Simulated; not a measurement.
# Br4Cu4Se4Hg4, PBEsol: a self-consistent calculation at fixed positions

Program: an electronic-structure code (development build), plane waves with its own PAW datasets. The cell is a slab in vacuum. It was generated, and needn't be a real material.

## Input

Lengths are in Å, energies in eV and positions fractional. Keys for the starting density, mixing and convergence are left out.

```yaml
crystal:
  lattice:
    - [4.217163, 0.0, 0.0]
    - [-0.127684, 9.183556, 0.0]
    - [0.0, 0.0, 25.8230799]
  atoms:
    - { symbol: Br, position: [0.984154, 0.459662, 0.4637556] }
    - { symbol: Br, position: [0.940547, 0.56657, 0.66958583] }
    - { symbol: Cu, position: [0.99555, 0.217962, 0.40015611] }
    - { symbol: Cu, position: [0.960869, 0.227329, 0.53598132] }
    - { symbol: Cu, position: [0.9548, 0.803239, 0.60177209] }
    - { symbol: Cu, position: [0.000573, 0.782913, 0.33008001] }
    - { symbol: Br, position: [0.9621, 0.03353, 0.46560781] }
    - { symbol: Br, position: [0.941418, 0.00952, 0.66991999] }
    - { symbol: Se, position: [0.485826, 0.751291, 0.37074946] }
    - { symbol: Se, position: [0.427627, 0.773677, 0.56854172] }
    - { symbol: Se, position: [0.439582, 0.260138, 0.56731208] }
    - { symbol: Se, position: [0.496463, 0.235775, 0.36161013] }
    - { symbol: Hg, position: [0.471262, 0.790859, 0.46422131] }
    - { symbol: Hg, position: [0.421673, 0.242939, 0.66991754] }
    - { symbol: Hg, position: [0.488069, 0.515714, 0.36525655] }
    - { symbol: Hg, position: [0.416693, 0.508911, 0.56791424] }
kpoints:
  mp_grid: { grid: [4, 2, 1], shift: [0.5, 0.5, 0.0] }
magnetization:
  spin_polarized: false
scf:
  occupations: { method: fermi_dirac }
hamiltonian:
  pseudopotentials: { kind: paw }
  xc: pbesol
basis:
  ecutwfc: 420
```

## Result

- Free energy: -113669.1207 eV per cell, -7104.3200 eV per atom (its zero depends on the PAW datasets)
- Energy extrapolated to zero smearing: -113669.0402 eV per cell
- Valence electrons: 248
- k-points at the start of the run: 4
- Spin: not polarised

Electrons near each atom are the smooth valence density's integral over a sphere (radii in Å: Br 1.40, Cu 1.40, Se 1.40, Hg 1.40). The spheres may overlap, only waves up to 11 Å⁻¹ are summed, and the values aren't ionic charges.

| Atom | Electrons |
|---|---|
| Br 1 | 6.00 |
| Br 2 | 5.93 |
| Cu 3 | 18.57 |
| Cu 4 | 18.61 |
| Cu 5 | 18.56 |
| Cu 6 | 18.31 |
| Br 7 | 6.10 |
| Br 8 | 5.98 |
| Se 9 | 15.55 |
| Se 10 | 15.21 |
| Se 11 | 15.38 |
| Se 12 | 15.06 |
| Hg 13 | 18.56 |
| Hg 14 | 18.40 |
| Hg 15 | 18.80 |
| Hg 16 | 18.73 |

Long-wave Fourier components of the smooth valence density, as the integral over the cell of the density times exp(-iG·r), in electrons:

| h k l | d, Å | Re | Im |
|---|---|---|---|
| 0 0 1 | 25.823 | -188 | -7.19 |
| 0 0 2 | 12.912 | 57.4 | 6.05 |
| 0 1 0 | 9.184 | -12.6 | 0.50 |
| 0 1 1 | 8.653 | 26.6 | 4.74 |
| 0 1 -1 | 8.653 | -6.98 | -4.28 |
| 0 0 3 | 8.608 | 48.5 | 9.68 |
| 0 1 2 | 7.484 | -13.3 | -5.39 |
| 0 1 -2 | 7.484 | 8.28 | 1.06 |
| 0 0 4 | 6.456 | -71.8 | -36.7 |
| 0 1 3 | 6.280 | -18.2 | -1.00 |
| 0 1 -3 | 6.280 | 5.69 | 9.74 |
| 0 1 4 | 5.281 | 33.4 | 11.8 |
| 0 1 -4 | 5.281 | -9.43 | -22.6 |
| 0 0 5 | 5.165 | 33.8 | 58.1 |

This state isn't known to be the ground state.
